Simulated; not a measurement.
# Ba5Cd2Sb4OC, PBE: a self-consistent calculation at fixed positions

Program: an electronic-structure code (development build), plane waves with its own PAW datasets. The cell is a crystal's, with a point defect. It was generated, and needn't be a real material.

## Input

Lengths are in Å, energies in eV and positions fractional. Keys for the starting density, mixing and convergence are left out.

```yaml
crystal:
  lattice:
    - [-0.004964, 4.80283, -0.027818]
    - [8.581617, -2.410102, -0.039475]
    - [-0.290033, 2.452658, -8.972594]
  atoms:
    - { symbol: Ba, position: [0.032391, 0.32202, 0.305258] }
    - { symbol: Ba, position: [0.949736, 0.645814, 0.72282] }
    - { symbol: Ba, position: [0.236495, 0.886217, 0.346417] }
    - { symbol: Ba, position: [0.735869, 0.074978, 0.643202] }
    - { symbol: Ba, position: [0.848878, 0.969715, 0.002535] }
    - { symbol: Cd, position: [0.273171, 0.428781, 0.858629] }
    - { symbol: Cd, position: [0.710977, 0.607145, 0.125263] }
    - { symbol: Sb, position: [0.337247, 0.682332, 0.952538] }
    - { symbol: Sb, position: [0.632662, 0.243465, 0.004552] }
    - { symbol: Sb, position: [0.38, 0.337266, 0.5704] }
    - { symbol: Sb, position: [0.583751, 0.647037, 0.451538] }
    - { symbol: O, position: [0.140792, 0.930659, 0.700456] }
    - { symbol: C, position: [0.783457, 0.06304, 0.329862] }
kpoints:
  mp_grid: { grid: [4, 2, 2], shift: [0.0, 0.5, 0.0] }
magnetization:
  spin_polarized: false
scf:
  occupations: { method: fermi_dirac }
  lower_state_search: "off"
hamiltonian:
  pseudopotentials: { kind: paw }
  xc: pbe
basis:
  ecutwfc: 420
```

## Result

- Free energy: -73015.4636 eV per cell, -5616.5741 eV per atom (its zero depends on the PAW datasets)
- Energy extrapolated to zero smearing: -73015.3458 eV per cell
- Valence electrons: 160
- k-points at the start of the run: 8
- Spin: not polarised

Electrons near each atom are the smooth valence density's integral over a sphere (radii in Å: Ba 1.40, Cd 1.40, Sb 1.40, O 0.95, C 1.06). The spheres may overlap, only waves up to 11 Å⁻¹ are summed, and the values aren't ionic charges.

| Atom | Electrons |
|---|---|
| Ba 1 | 7.53 |
| Ba 2 | 7.51 |
| Ba 3 | 7.43 |
| Ba 4 | 7.42 |
| Ba 5 | 7.49 |
| Cd 6 | 19.06 |
| Cd 7 | 18.72 |
| Sb 8 | 13.50 |
| Sb 9 | 13.18 |
| Sb 10 | 13.24 |
| Sb 11 | 13.17 |
| O 12 | 5.54 |
| C 13 | 3.46 |

Long-wave Fourier components of the smooth valence density, as its integral over the cell times exp(-iG·r), in electrons:

| h k l | d, Å | Re | Im |
|---|---|---|---|
| 0 0 1 | 8.960 | 17.0 | 8.97 |
| 0 1 0 | 8.576 | -30.2 | 4.95 |
| 0 1 -1 | 6.277 | -21.4 | 7.12 |
| 0 1 1 | 6.117 | -3.56 | -0.31 |
| 1 -1 1 | 4.500 | -18.4 | 3.84 |
| 1 0 1 | 4.481 | 25.2 | 6.78 |
| 0 0 2 | 4.480 | 20.8 | 4.19 |
| 1 0 0 | 4.472 | -19.7 | 0.81 |
| 1 -1 0 | 4.460 | 23.6 | 9.61 |
| 0 2 0 | 4.288 | -3.29 | -9.62 |
| 0 1 -2 | 4.014 | -6.54 | 4.03 |
| 0 1 2 | 3.929 | -8.05 | -6.42 |
| 0 2 -1 | 3.908 | 14.9 | -16.4 |
| 0 2 1 | 3.830 | -15.0 | -2.84 |

This state isn't known to be the ground state.
